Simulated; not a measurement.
# O4N4Nb4, PBE: a self-consistent calculation at fixed positions

Program: an electronic-structure code (development build), plane waves with its own PAW datasets. The cell matches entry 1525453 of the Crystallography Open Database, at 1.001 times its volume per atom.

## Input

Lengths are in Å, energies in eV and positions fractional. Keys for the starting density, mixing and convergence are left out.

```yaml
crystal:
  lattice:
    - [4.971536, 0.0, 0.0]
    - [0.0, 5.034556, 0.0]
    - [-0.922565, 0.0, 5.11203]
  atoms:
    - { symbol: O, position: [0.0636, 0.3244, 0.3476] }
    - { symbol: O, position: [0.9364, 0.8244, 0.1524] }
    - { symbol: O, position: [0.9364, 0.6756, 0.6524] }
    - { symbol: O, position: [0.0636, 0.1756, 0.8476] }
    - { symbol: "N", position: [0.4402, 0.7546, 0.4782] }
    - { symbol: "N", position: [0.5598, 0.2546, 0.0218] }
    - { symbol: "N", position: [0.5598, 0.2454, 0.5218] }
    - { symbol: "N", position: [0.4402, 0.7454, 0.9782] }
    - { symbol: Nb, position: [0.2911, 0.0472, 0.2151] }
    - { symbol: Nb, position: [0.7089, 0.5472, 0.2849] }
    - { symbol: Nb, position: [0.7089, 0.9528, 0.7849] }
    - { symbol: Nb, position: [0.2911, 0.4528, 0.7151] }
kpoints:
  mp_grid: { grid: [4, 4, 4], shift: [0.5, 0.0, 0.0] }
magnetization:
  spin_polarized: false
scf:
  occupations: { method: fermi_dirac }
  lower_state_search: "off"
hamiltonian:
  pseudopotentials: { kind: paw }
  xc: pbe
basis:
  ecutwfc: 420
```

## Result

- Free energy: -22025.7410 eV per cell, -1835.4784 eV per atom (its zero depends on the PAW datasets)
- Energy extrapolated to zero smearing: -22025.7410 eV per cell
- Valence electrons: 96
- k-points at the start of the run: 24
- Spin: not polarised

Electrons near each atom are the smooth valence density's integral over a sphere (radii in Å: O 0.95, N 1.02, Nb 1.40). The spheres may overlap, only waves up to 11 Å⁻¹ are summed, and the values aren't ionic charges.

| Atom | Electrons |
|---|---|
| O 1 | 5.78 |
| O 2 | 5.78 |
| O 3 | 5.78 |
| O 4 | 5.78 |
| N 5 | 5.07 |
| N 6 | 5.07 |
| N 7 | 5.07 |
| N 8 | 5.07 |
| Nb 9 | 11.83 |
| Nb 10 | 11.83 |
| Nb 11 | 11.83 |
| Nb 12 | 11.83 |

Long-wave Fourier components of the smooth valence density, as its integral over the cell times exp(-iG·r), in electrons:

| h k l | d, Å | Re | Im |
|---|---|---|---|
| 1 0 0 | 4.893 | -6.38 | 0.00 |
| 0 1 1 | 3.587 | 11.2 | 0.00 |
| 0 1 -1 | 3.587 | 11.2 | 0.00 |
| 1 1 0 | 3.509 | -9.76 | 0.00 |
| 1 -1 0 | 3.509 | 9.76 | 0.00 |
| 1 1 -1 | 3.082 | 25.3 | 0.00 |
| 1 -1 -1 | 3.082 | 25.3 | 0.00 |
| 1 1 1 | 2.735 | -16.1 | 0.00 |
| 1 -1 1 | 2.735 | -16.1 | 0.00 |
| 0 0 2 | 2.556 | -13.8 | 0.00 |
| 0 2 0 | 2.517 | -3.43 | 0.00 |
| 1 0 -2 | 2.451 | -8.56 | 0.00 |
| 2 0 0 | 2.446 | 1.07 | 0.00 |
| 0 1 2 | 2.279 | 6.87 | 0.00 |

This state isn't known to be the ground state.
